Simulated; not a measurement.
# Br6Ti2Cs, PBE: a self-consistent calculation at fixed positions

Program: an electronic-structure code (development build), plane waves with its own PAW datasets. The cell is a crystal's, with a point defect. It was generated, and needn't be a real material.

## Input

Lengths are in Å, energies in eV and positions fractional. Keys for the starting density, mixing and convergence are left out.

```yaml
crystal:
  lattice:
    - [3.96545, 6.541219, -0.093431]
    - [-3.84499, 6.471671, -0.004403]
    - [-0.073922, -0.046901, 6.22014]
  atoms:
    - { symbol: Br, position: [0.18221, 0.176882, 0.27997] }
    - { symbol: Br, position: [0.855392, 0.333961, 0.790336] }
    - { symbol: Br, position: [0.68026, 0.144234, 0.262908] }
    - { symbol: Br, position: [0.870633, 0.783803, 0.785261] }
    - { symbol: Br, position: [0.16342, 0.6779, 0.275095] }
    - { symbol: Br, position: [0.338169, 0.826124, 0.726494] }
    - { symbol: Ti, position: [0.973259, 0.028892, 0.000295] }
    - { symbol: Ti, position: [0.007874, 0.966428, 0.519581] }
    - { symbol: Cs, position: [0.306392, 0.379868, 0.765775] }
kpoints:
  mp_grid: { grid: [3, 3, 3], shift: [0.5, 0.0, 0.5] }
magnetization:
  spin_polarized: false
scf:
  occupations: { method: fermi_dirac }
  lower_state_search: "off"
hamiltonian:
  pseudopotentials: { kind: paw }
  xc: pbe
basis:
  ecutwfc: 420
```

## Result

- Free energy: -27380.2123 eV per cell, -3042.2458 eV per atom (its zero depends on the PAW datasets)
- Energy extrapolated to zero smearing: -27380.0452 eV per cell
- Valence electrons: 75
- k-points at the start of the run: 14
- Spin: not polarised

Electrons near each atom are the smooth valence density's integral over a sphere (radii in Å: Br 1.40, Ti 1.40, Cs 1.40). The spheres may overlap, only waves up to 11 Å⁻¹ are summed, and the values aren't ionic charges.

| Atom | Electrons |
|---|---|
| Br 1 | 6.05 |
| Br 2 | 6.12 |
| Br 3 | 6.09 |
| Br 4 | 6.10 |
| Br 5 | 6.13 |
| Br 6 | 6.08 |
| Ti 7 | 10.71 |
| Ti 8 | 10.72 |
| Cs 9 | 6.70 |

Long-wave Fourier components of the smooth valence density, as its integral over the cell times exp(-iG·r), in electrons:

| h k l | d, Å | Re | Im |
|---|---|---|---|
| 1 0 0 | 6.748 | 26.1 | -6.47 |
| 0 1 0 | 6.643 | 20.2 | -3.08 |
| 1 1 0 | 6.505 | 22.0 | 7.67 |
| 0 0 1 | 6.218 | 0.12 | 7.57 |
| 1 0 -1 | 4.637 | 2.95 | 4.51 |
| 0 1 1 | 4.567 | -6.37 | -9.05 |
| 1 1 -1 | 4.529 | -4.44 | 0.03 |
| 0 1 -1 | 4.513 | 3.80 | 0.62 |
| 1 0 1 | 4.511 | -0.92 | 5.44 |
| 1 1 1 | 4.462 | 3.33 | -2.05 |
| 1 -1 0 | 3.904 | 11.6 | 1.93 |
| 2 1 0 | 3.820 | 13.1 | 3.19 |
| 1 2 0 | 3.763 | 12.3 | 1.20 |
| 2 0 0 | 3.374 | 3.84 | 5.82 |

This state isn't known to be the ground state.
